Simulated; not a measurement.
# Rb4Ga4H8, r2SCAN: a self-consistent calculation at fixed positions

Program: an electronic-structure code (development build), plane waves with its own PAW datasets. The cell is disordered. It was generated, and needn't be a real material.

## Input

Lengths are in Å, energies in eV and positions fractional. Keys for the starting density, mixing and convergence are left out.

```yaml
crystal:
  lattice:
    - [7.866708, -0.129578, -0.537978]
    - [-0.268464, 5.663212, -0.614688]
    - [0.230108, 0.191886, 7.559282]
  atoms:
    - { symbol: Rb, position: [0.230048, 0.215301, 0.782166] }
    - { symbol: Rb, position: [0.490216, 0.769063, 0.036042] }
    - { symbol: Rb, position: [0.708886, 0.355151, 0.71169] }
    - { symbol: Rb, position: [0.071166, 0.657907, 0.456645] }
    - { symbol: Ga, position: [0.366966, 0.101541, 0.37762] }
    - { symbol: Ga, position: [0.92867, 0.269353, 0.087693] }
    - { symbol: Ga, position: [0.881027, 0.882073, 0.809776] }
    - { symbol: Ga, position: [0.093671, 0.88155, 0.084293] }
    - { symbol: H, position: [0.794811, 0.041311, 0.4573] }
    - { symbol: H, position: [0.347894, 0.788318, 0.674688] }
    - { symbol: H, position: [0.682898, 0.387988, 0.148761] }
    - { symbol: H, position: [0.122574, 0.185927, 0.433368] }
    - { symbol: H, position: [0.058736, 0.563619, 0.938187] }
    - { symbol: H, position: [0.515651, 0.811134, 0.389636] }
    - { symbol: H, position: [0.957395, 0.20087, 0.509936] }
    - { symbol: H, position: [0.54926, 0.239255, 0.048249] }
kpoints:
  mp_grid: { grid: [3, 3, 3], shift: [0.5, 0.0, 0.5] }
magnetization:
  spin_polarized: false
scf:
  occupations: { method: methfessel_paxton, width: 0.0272 }
  lower_state_search: "off"
hamiltonian:
  pseudopotentials: { kind: paw }
  xc: r2scan
basis:
  ecutwfc: 500
```

## Result

- Free energy: -28392.3375 eV per cell, -1774.5211 eV per atom (its zero depends on the PAW datasets)
- Energy extrapolated to zero smearing: -28392.3372 eV per cell
- Valence electrons: 96
- k-points at the start of the run: 14
- Spin: not polarised

Electrons near each atom are the smooth valence density's integral over a sphere (radii in Å: Rb 1.40, Ga 1.40, H 0.66). The spheres may overlap, only waves up to 11 Å⁻¹ are summed, and the values aren't ionic charges.

| Atom | Electrons |
|---|---|
| Rb 1 | 7.51 |
| Rb 2 | 7.50 |
| Rb 3 | 7.49 |
| Rb 4 | 7.49 |
| Ga 5 | 11.65 |
| Ga 6 | 11.74 |
| Ga 7 | 11.81 |
| Ga 8 | 11.88 |
| H 9 | 0.52 |
| H 10 | 0.58 |
| H 11 | 0.50 |
| H 12 | 0.58 |
| H 13 | 0.57 |
| H 14 | 0.56 |
| H 15 | 0.52 |
| H 16 | 0.56 |

Long-wave Fourier components of the smooth valence density, as its integral over the cell times exp(-iG·r), in electrons:

| h k l | d, Å | Re | Im |
|---|---|---|---|
| 1 0 0 | 7.867 | 19.9 | -5.70 |
| 0 0 1 | 7.532 | 14.6 | 0.54 |
| 0 1 0 | 5.673 | 19.9 | -3.29 |
| 1 0 -1 | 5.561 | 25.3 | 4.73 |
| 1 0 1 | 5.327 | 0.12 | 9.99 |
| 1 -1 0 | 4.737 | 0.86 | -13.1 |
| 0 1 -1 | 4.732 | 6.23 | 9.04 |
| 1 1 0 | 4.477 | 4.33 | -5.62 |
| 0 1 1 | 4.354 | 2.87 | 1.52 |
| 1 -1 1 | 4.095 | 3.24 | 26.1 |
| 1 1 -1 | 4.015 | 28.2 | -10.7 |
| 2 0 0 | 3.933 | 10.2 | 10.4 |
| 1 -1 -1 | 3.929 | 8.80 | -3.58 |
| 0 0 2 | 3.766 | 4.81 | -0.39 |

This state isn't known to be the ground state.
